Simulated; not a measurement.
# Sr5Y, BLYP: a self-consistent calculation at fixed positions

Program: an electronic-structure code (development build), plane waves with its own PAW datasets. The cell is a known structure type with other elements put in, at an estimated volume. It was generated, and needn't be a real material.

## Input

Lengths are in Å, energies in eV and positions fractional. Keys for the starting density, mixing and convergence are left out.

```yaml
crystal:
  lattice:
    - [3.134327, 5.42881, 0.0]
    - [-3.134327, 5.42881, 0.0]
    - [0.0, 0.0, 5.226024]
  atoms:
    - { symbol: Sr, position: [0.5, 0.5, 0.5] }
    - { symbol: Sr, position: [0.5, 0.0, 0.5] }
    - { symbol: Sr, position: [0.0, 0.5, 0.5] }
    - { symbol: "Y", position: [0.0, 0.0, 0.0] }
    - { symbol: Sr, position: [0.3333, 0.3334, 0.0] }
    - { symbol: Sr, position: [0.6666, 0.6667, 0.0] }
kpoints:
  mp_grid: { grid: [4, 4, 4], shift: [0.0, 0.0, 0.5] }
magnetization:
  spin_polarized: false
scf:
  occupations: { method: fermi_dirac, width: 0.0132 }
  lower_state_search: "off"
hamiltonian:
  pseudopotentials: { kind: paw }
  xc: blyp
basis:
  ecutwfc: 420
```

## Result

- Free energy: -21635.9391 eV per cell, -3605.9899 eV per atom (its zero depends on the PAW datasets)
- Energy extrapolated to zero smearing: -21635.9358 eV per cell
- Valence electrons: 61
- k-points at the start of the run: 14
- Spin: not polarised

Electrons near each atom are the smooth valence density's integral over a sphere (radii in Å: Sr 1.40, Y 1.40). The spheres may overlap, only waves up to 11 Å⁻¹ are summed, and the values aren't ionic charges.

| Atom | Electrons |
|---|---|
| Sr 1 | 8.38 |
| Sr 2 | 8.38 |
| Sr 3 | 8.38 |
| Y 4 | 8.82 |
| Sr 5 | 8.37 |
| Sr 6 | 8.37 |

Long-wave Fourier components of the smooth valence density, as its integral over the cell times exp(-iG·r), in electrons:

| h k l | d, Å | Re | Im |
|---|---|---|---|
| 0 1 0 | 5.429 | -6.68 | 0.00 |
| 1 0 0 | 5.429 | -6.68 | 0.00 |
| 1 1 0 | 5.429 | -6.67 | 0.00 |
| 0 0 1 | 5.226 | 0.83 | 0.00 |
| 0 1 1 | 3.765 | 6.54 | 0.00 |
| 0 1 -1 | 3.765 | 6.54 | 0.00 |
| 1 0 1 | 3.765 | 6.54 | 0.00 |
| 1 0 -1 | 3.765 | 6.54 | 0.00 |
| 1 1 1 | 3.765 | 6.54 | 0.00 |
| 1 1 -1 | 3.765 | 6.54 | 0.00 |
| 1 -1 0 | 3.134 | 10.4 | 0.01 |
| 1 2 0 | 3.134 | 10.4 | 0.00 |
| 2 1 0 | 3.134 | 10.4 | 0.00 |
| 0 2 0 | 2.714 | 12.6 | 0.00 |

This state isn't known to be the ground state.
